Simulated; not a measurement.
# Pt4Dy2, PBE: a self-consistent calculation at fixed positions

Program: an electronic-structure code (development build), plane waves with its own PAW datasets. The cell is strained, with displaced atoms. It was generated, and needn't be a real material.

## Input

Lengths are in Å, energies in eV and positions fractional. Keys for the starting density, mixing and convergence are left out.

```yaml
crystal:
  lattice:
    - [0.069199, 3.745903, 3.729765]
    - [3.741086, 0.073203, 3.725761]
    - [3.752621, 3.753433, 0.061669]
  atoms:
    - { symbol: Pt, position: [0.609982, 0.603867, 0.696472] }
    - { symbol: Pt, position: [0.11644, 0.646435, 0.624269] }
    - { symbol: Pt, position: [0.610733, 0.612173, 0.121423] }
    - { symbol: Pt, position: [0.577738, 0.104819, 0.690604] }
    - { symbol: Dy, position: [0.01423, 0.9812, 0.028091] }
    - { symbol: Dy, position: [0.322063, 0.222987, 0.220956] }
kpoints:
  mp_grid: { grid: [4, 4, 4], shift: [0.0, 0.0, 0.0] }
magnetization:
  spin_polarized: false
scf:
  occupations: { method: fermi_dirac }
  lower_state_search: "off"
hamiltonian:
  pseudopotentials: { kind: paw }
  xc: pbe
basis:
  ecutwfc: 420
```

## Result

- Free energy: -71298.9282 eV per cell, -11883.1547 eV per atom (its zero depends on the PAW datasets)
- Energy extrapolated to zero smearing: -71298.1829 eV per cell
- Valence electrons: 112
- k-points at the start of the run: 36
- Spin: not polarised

Electrons near each atom are the smooth valence density's integral over a sphere (radii in Å: Pt 1.40, Dy 1.40). The spheres may overlap, only waves up to 11 Å⁻¹ are summed, and the values aren't ionic charges.

| Atom | Electrons |
|---|---|
| Pt 1 | 17.54 |
| Pt 2 | 17.33 |
| Pt 3 | 17.61 |
| Pt 4 | 17.48 |
| Dy 5 | 18.15 |
| Dy 6 | 18.22 |

Long-wave Fourier components of the smooth valence density, as its integral over the cell times exp(-iG·r), in electrons:

| h k l | d, Å | Re | Im |
|---|---|---|---|
| 1 1 1 | 4.359 | 0.64 | -10.0 |
| 0 0 1 | 4.264 | 8.65 | 8.21 |
| 1 0 0 | 4.253 | -14.6 | -0.42 |
| 0 1 0 | 4.247 | -0.97 | 6.46 |
| 1 0 1 | 3.712 | -8.11 | 0.85 |
| 0 1 1 | 3.711 | -2.47 | -5.73 |
| 1 1 0 | 3.696 | 1.44 | 3.83 |
| 1 1 2 | 2.653 | 23.8 | -3.22 |
| 2 1 1 | 2.642 | 20.0 | -1.81 |
| 1 2 1 | 2.639 | 22.4 | 0.55 |
| 1 0 -1 | 2.599 | 16.7 | 4.05 |
| 1 -1 0 | 2.597 | 20.4 | -12.6 |
| 0 1 -1 | 2.597 | 21.7 | 1.59 |
| 2 1 2 | 2.265 | 14.5 | -24.1 |

This state isn't known to be the ground state.
